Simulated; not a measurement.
# Mg2Cu4O6, r2SCAN: a self-consistent calculation at fixed positions

Program: an electronic-structure code (development build), plane waves with its own PAW datasets. The cell is strained, with displaced atoms. It was generated, and needn't be a real material.

## Input

Lengths are in Å, energies in eV and positions fractional. Keys for the starting density, mixing and convergence are left out.

```yaml
crystal:
  lattice:
    - [4.00004, -0.044241, 0.053751]
    - [-0.103412, 9.452624, -0.002054]
    - [0.042866, -0.000701, 3.193829]
  atoms:
    - { symbol: Mg, position: [0.226702, 0.255211, 0.322194] }
    - { symbol: Mg, position: [0.769196, 0.759428, 0.642552] }
    - { symbol: Cu, position: [0.771792, 0.089087, 0.820688] }
    - { symbol: Cu, position: [0.767963, 0.420465, 0.802598] }
    - { symbol: Cu, position: [0.228059, 0.918599, 0.206962] }
    - { symbol: Cu, position: [0.278441, 0.588311, 0.163438] }
    - { symbol: O, position: [0.745229, 0.247309, 0.439118] }
    - { symbol: O, position: [0.250451, 0.743985, 0.534532] }
    - { symbol: O, position: [0.26063, 0.079318, 0.900864] }
    - { symbol: O, position: [0.228983, 0.411702, 0.90738] }
    - { symbol: O, position: [0.728435, 0.912867, 0.090071] }
    - { symbol: O, position: [0.79475, 0.597218, 0.083846] }
kpoints:
  mp_grid: { grid: [5, 2, 6], shift: [0.0, 0.0, 0.0] }
magnetization:
  spin_polarized: false
scf:
  occupations: { method: fermi_dirac }
  lower_state_search: "off"
hamiltonian:
  pseudopotentials: { kind: paw }
  xc: r2scan
basis:
  ecutwfc: 500
```

## Result

- Free energy: -33789.6621 eV per cell, -2815.8052 eV per atom (its zero depends on the PAW datasets)
- Energy extrapolated to zero smearing: -33789.5751 eV per cell
- Valence electrons: 132
- k-points at the start of the run: 32
- Spin: not polarised

Electrons near each atom are the smooth valence density's integral over a sphere (radii in Å: Mg 1.40, Cu 1.40, O 0.95). The spheres may overlap, only waves up to 11 Å⁻¹ are summed, and the values aren't ionic charges.

| Atom | Electrons |
|---|---|
| Mg 1 | 9.60 |
| Mg 2 | 9.64 |
| Cu 3 | 19.11 |
| Cu 4 | 19.03 |
| Cu 5 | 19.18 |
| Cu 6 | 19.19 |
| O 7 | 5.74 |
| O 8 | 5.76 |
| O 9 | 5.74 |
| O 10 | 5.76 |
| O 11 | 5.73 |
| O 12 | 5.72 |

Long-wave Fourier components of the smooth valence density, as its integral over the cell times exp(-iG·r), in electrons:

| h k l | d, Å | Re | Im |
|---|---|---|---|
| 0 1 0 | 9.451 | 0.34 | 0.63 |
| 0 2 0 | 4.726 | 14.7 | -0.71 |
| 1 0 0 | 3.998 | 6.39 | 0.03 |
| 1 -1 0 | 3.712 | -14.0 | 2.37 |
| 1 1 0 | 3.654 | 17.8 | -2.02 |
| 0 0 1 | 3.193 | 21.8 | -0.72 |
| 0 3 0 | 3.150 | 0.65 | -0.02 |
| 1 -2 0 | 3.086 | 0.07 | -3.56 |
| 0 1 1 | 3.025 | 15.5 | -2.91 |
| 0 1 -1 | 3.025 | -19.2 | 1.33 |
| 1 2 0 | 3.020 | 0.22 | 2.16 |
| 0 2 1 | 2.646 | 31.7 | -2.59 |
| 0 2 -1 | 2.646 | 30.1 | -7.34 |
| 1 0 1 | 2.528 | -48.1 | 1.71 |

This state isn't known to be the ground state.
